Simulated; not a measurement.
# Ni5Hf, a composed functional: a self-consistent calculation at fixed positions

Program: an electronic-structure code (development build), plane waves with its own PAW datasets. The cell is a known structure type with other elements put in, at an estimated volume. It was generated, and needn't be a real material.

## Input

Lengths are in Å, energies in eV and positions fractional. Keys for the starting density, mixing and convergence are left out.

```yaml
crystal:
  lattice:
    - [4.728916, 0.0, 0.0]
    - [-2.364458, 4.095362, 0.0]
    - [0.0, 0.0, 3.88118]
  atoms:
    - { symbol: Ni, position: [0.5, 0.0, 0.5] }
    - { symbol: Ni, position: [0.5, 0.5, 0.5] }
    - { symbol: Ni, position: [0.0, 0.5, 0.5] }
    - { symbol: Hf, position: [0.0, 0.0, 0.0] }
    - { symbol: Ni, position: [0.3333, 0.6667, 0.0] }
    - { symbol: Ni, position: [0.6666, 0.3333, 0.0] }
kpoints:
  mp_grid: { grid: [3, 3, 3], shift: [0, 0, 0] }
magnetization:
  spin_polarized: false
scf:
  occupations: { method: fermi_dirac }
hamiltonian:
  pseudopotentials: { kind: paw }
  xc: { preset: r2scan0, exx: 0.307 }
basis:
  ecutwfc: 500
```

## Result

The hybrid ran on the mesh above. Its free energy and density were then corrected to a 5×5×5 mesh, by adding the change that an r2SCAN run showed between the two meshes.

- Free energy: -44935.4692 eV per cell, -7489.2449 eV per atom (its zero depends on the PAW datasets)
- Valence electrons: 116
- k-points at the start of the run: 8
- Spin: not polarised

Electrons near each atom are the smooth valence density's integral over a sphere (radii in Å: Ni 1.38, Hf 1.40). The spheres may overlap, only waves up to 11 Å⁻¹ are summed, and the values aren't ionic charges.

| Atom | Electrons |
|---|---|
| Ni 1 | 18.03 |
| Ni 2 | 18.03 |
| Ni 3 | 18.03 |
| Hf 4 | 23.69 |
| Ni 5 | 18.11 |
| Ni 6 | 18.11 |

Long-wave Fourier components of the smooth valence density, as its integral over the cell times exp(-iG·r), in electrons:

| h k l | d, Å | Re | Im |
|---|---|---|---|
| 0 1 0 | 4.095 | -10.5 | 0.00 |
| 1 0 0 | 4.095 | -10.5 | 0.00 |
| 1 -1 0 | 4.095 | -10.5 | 0.00 |
| 0 0 1 | 3.881 | 4.80 | 0.00 |
| 0 1 1 | 2.817 | 16.5 | 0.00 |
| 0 1 -1 | 2.817 | 16.5 | 0.00 |
| 1 0 1 | 2.817 | 16.5 | 0.00 |
| 1 0 -1 | 2.817 | 16.5 | 0.00 |
| 1 -1 1 | 2.817 | 16.5 | 0.00 |
| 1 -1 -1 | 2.817 | 16.5 | 0.00 |
| 1 1 0 | 2.365 | 26.2 | 0.01 |
| 1 -2 0 | 2.365 | 26.2 | 0.01 |
| 2 -1 0 | 2.365 | 26.2 | 0.02 |
| 0 2 0 | 2.048 | 33.8 | 0.00 |

This state isn't known to be the ground state.
